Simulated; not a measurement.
# O3VCr, HSE06: a self-consistent calculation at fixed positions

Program: an electronic-structure code (development build), plane waves with its own PAW datasets. The cell is a known structure type with other elements put in, at an estimated volume, with no exact symmetry. It was generated, and needn't be a real material.

## Input

Lengths are in Å, energies in eV and positions fractional. Keys for the starting density, mixing and convergence are left out.

```yaml
crystal:
  lattice:
    - [4.97966078, 0.0, 0.0]
    - [2.38134263, 4.86738091, 0.0]
    - [-2.41356024, 1.1501685, 4.1424383]
  atoms:
    - { symbol: O, position: [0.3546, 0.2248, 0.9717] }
    - { symbol: V, position: [0.2087, 0.9368, 0.852], spin: 2.0 }
    - { symbol: O, position: [0.0112, 0.7636, 0.5628] }
    - { symbol: O, position: [0.2734, 0.7679, 0.2073] }
    - { symbol: Cr, position: [0.2214, 0.429, 0.3612], spin: 3.0 }
kpoints:
  mp_grid: { grid: [2, 1, 2], shift: [0, 0, 0] }
magnetization:
  spin_polarized: true
scf:
  occupations: { method: fermi_dirac, width: 0.0314 }
  lower_state_search: full
hamiltonian:
  pseudopotentials: { kind: paw }
  xc: hse06
basis:
  ecutwfc: 420
```

## Result

The hybrid ran on the mesh above. Its free energy and density were then corrected to a 5×4×4 mesh, by adding the change that a PBE run showed between the two meshes.

- Free energy: -7987.0951 eV per cell, -1597.4190 eV per atom (its zero depends on the PAW datasets)
- Valence electrons: 45
- k-points at the start of the run: 4
- Spin: collinear
- Total spin moment of the cell: about 3.0 μB

Electrons near each atom are the smooth valence density's integral over a sphere (radii in Å: O 0.95, V 1.40, Cr 1.40). The spheres may overlap, only waves up to 11 Å⁻¹ are summed, and the values aren't ionic charges. The spin moments are the program's own, from other spheres that don't overlap.

| Atom | Electrons | Spin moment, μB |
|---|---|---|
| O 1 | 5.52 | 0.05 |
| V 2 | 12.72 | -0.74 |
| O 3 | 5.61 | 0.07 |
| O 4 | 5.61 | 0.08 |
| Cr 5 | 12.59 | 3.30 |

Long-wave Fourier components of the smooth valence density, as its integral over the cell times exp(-iG·r), in electrons:

| h k l | d, Å | Re | Im |
|---|---|---|---|
| 0 1 0 | 4.690 | 1.13 | 4.65 |
| 0 0 1 | 4.142 | 0.68 | -2.66 |
| 1 0 -1 | 4.103 | -3.23 | -6.78 |
| 1 1 0 | 4.102 | 0.86 | 7.66 |
| 1 0 0 | 3.758 | 5.48 | -28.7 |
| 1 1 -1 | 3.637 | -5.16 | -16.1 |
| 0 1 1 | 3.623 | 9.13 | 10.1 |
| 0 1 -1 | 2.760 | 12.0 | -14.3 |
| 1 -1 -1 | 2.730 | -15.3 | -11.0 |
| 1 2 0 | 2.682 | 13.0 | 0.99 |
| 1 1 1 | 2.501 | 9.58 | -6.50 |
| 2 1 -1 | 2.489 | -8.06 | -4.67 |
| 1 0 -2 | 2.465 | -13.2 | 3.63 |
| 1 -1 0 | 2.404 | 0.02 | -5.37 |

This state isn't known to be the ground state. A hybrid can settle in a wrong state on a partly filled d or f shell, so these values are doubtful.
